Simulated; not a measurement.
# B8Os6Sc2, a composed functional: a self-consistent calculation at fixed positions

Program: an electronic-structure code (development build), plane waves with its own PAW datasets. The cell matches entry 1511504 of the Crystallography Open Database, at 1.030 times its volume per atom.

## Input

Lengths are in Å, energies in eV and positions fractional. Keys for the starting density, mixing and convergence are left out.

```yaml
crystal:
  lattice:
    - [2.979104, 0.0, 0.0]
    - [1.489552, -5.956088, 0.0]
    - [0.0, 0.0, -9.914865]
  atoms:
    - { symbol: B, position: [0.646, 0.708, 0.75] }
    - { symbol: B, position: [0.354, 0.292, 0.25] }
    - { symbol: Os, position: [0.2014, 0.5972, 0.3918] }
    - { symbol: Os, position: [0.7986, 0.4028, 0.8918] }
    - { symbol: Os, position: [0.7986, 0.4028, 0.6082] }
    - { symbol: Os, position: [0.2014, 0.5972, 0.1082] }
    - { symbol: B, position: [0.368, 0.264, 0.75] }
    - { symbol: B, position: [0.632, 0.736, 0.25] }
    - { symbol: Sc, position: [0.5, 0.0, 0.0] }
    - { symbol: Sc, position: [0.5, 0.0, 0.5] }
    - { symbol: B, position: [0.153, 0.694, 0.892] }
    - { symbol: B, position: [0.847, 0.306, 0.392] }
    - { symbol: B, position: [0.847, 0.306, 0.108] }
    - { symbol: B, position: [0.153, 0.694, 0.608] }
    - { symbol: Os, position: [0.0106, 0.9788, 0.75] }
    - { symbol: Os, position: [0.9894, 0.0212, 0.25] }
kpoints:
  mp_grid: { grid: [6, 3, 2], shift: [0.0, 0.0, 0.0] }
magnetization:
  spin_polarized: false
scf:
  occupations: { method: fermi_dirac }
  lower_state_search: "off"
hamiltonian:
  pseudopotentials: { kind: paw }
  xc: { exchange: { slater: 0.33, rpbe: 0.67 }, correlation: vwn5 }
basis:
  ecutwfc: 420
```

## Result

- Free energy: -73733.8669 eV per cell, -4608.3667 eV per atom (its zero depends on the PAW datasets)
- Energy extrapolated to zero smearing: -73733.8083 eV per cell
- Valence electrons: 142
- k-points at the start of the run: 20
- Spin: not polarised

Electrons near each atom are the smooth valence density's integral over a sphere (radii in Å: B 1.15, Os 1.40, Sc 1.40). The spheres may overlap, only waves up to 11 Å⁻¹ are summed, and the values aren't ionic charges.

| Atom | Electrons |
|---|---|
| B 1 | 3.15 |
| B 2 | 3.15 |
| Os 3 | 15.22 |
| Os 4 | 15.22 |
| Os 5 | 15.22 |
| Os 6 | 15.22 |
| B 7 | 3.26 |
| B 8 | 3.26 |
| Sc 9 | 9.76 |
| Sc 10 | 9.76 |
| B 11 | 3.10 |
| B 12 | 3.10 |
| B 13 | 3.10 |
| B 14 | 3.10 |
| Os 15 | 15.35 |
| Os 16 | 15.35 |

Long-wave Fourier components of the smooth valence density, as its integral over the cell times exp(-iG·r), in electrons:

| h k l | d, Å | Re | Im |
|---|---|---|---|
| 0 1 0 | 5.956 | -4.16 | 0.00 |
| 0 1 1 | 5.106 | 10.0 | 0.00 |
| 0 1 -1 | 5.106 | -10.0 | 0.00 |
| 0 0 2 | 4.957 | -4.56 | 0.00 |
| 0 1 2 | 3.810 | -13.7 | 0.00 |
| 0 1 -2 | 3.810 | -13.7 | 0.00 |
| 0 2 0 | 2.978 | 33.2 | 0.00 |
| 1 0 0 | 2.890 | 15.6 | 0.00 |
| 1 1 0 | 2.890 | 15.6 | 0.00 |
| 0 1 3 | 2.890 | 15.8 | 0.00 |
| 0 1 -3 | 2.890 | -15.8 | 0.00 |
| 0 2 1 | 2.852 | -22.1 | 0.00 |
| 0 2 -1 | 2.852 | 22.1 | 0.00 |
| 1 0 1 | 2.775 | -16.5 | 0.00 |

This state isn't known to be the ground state.
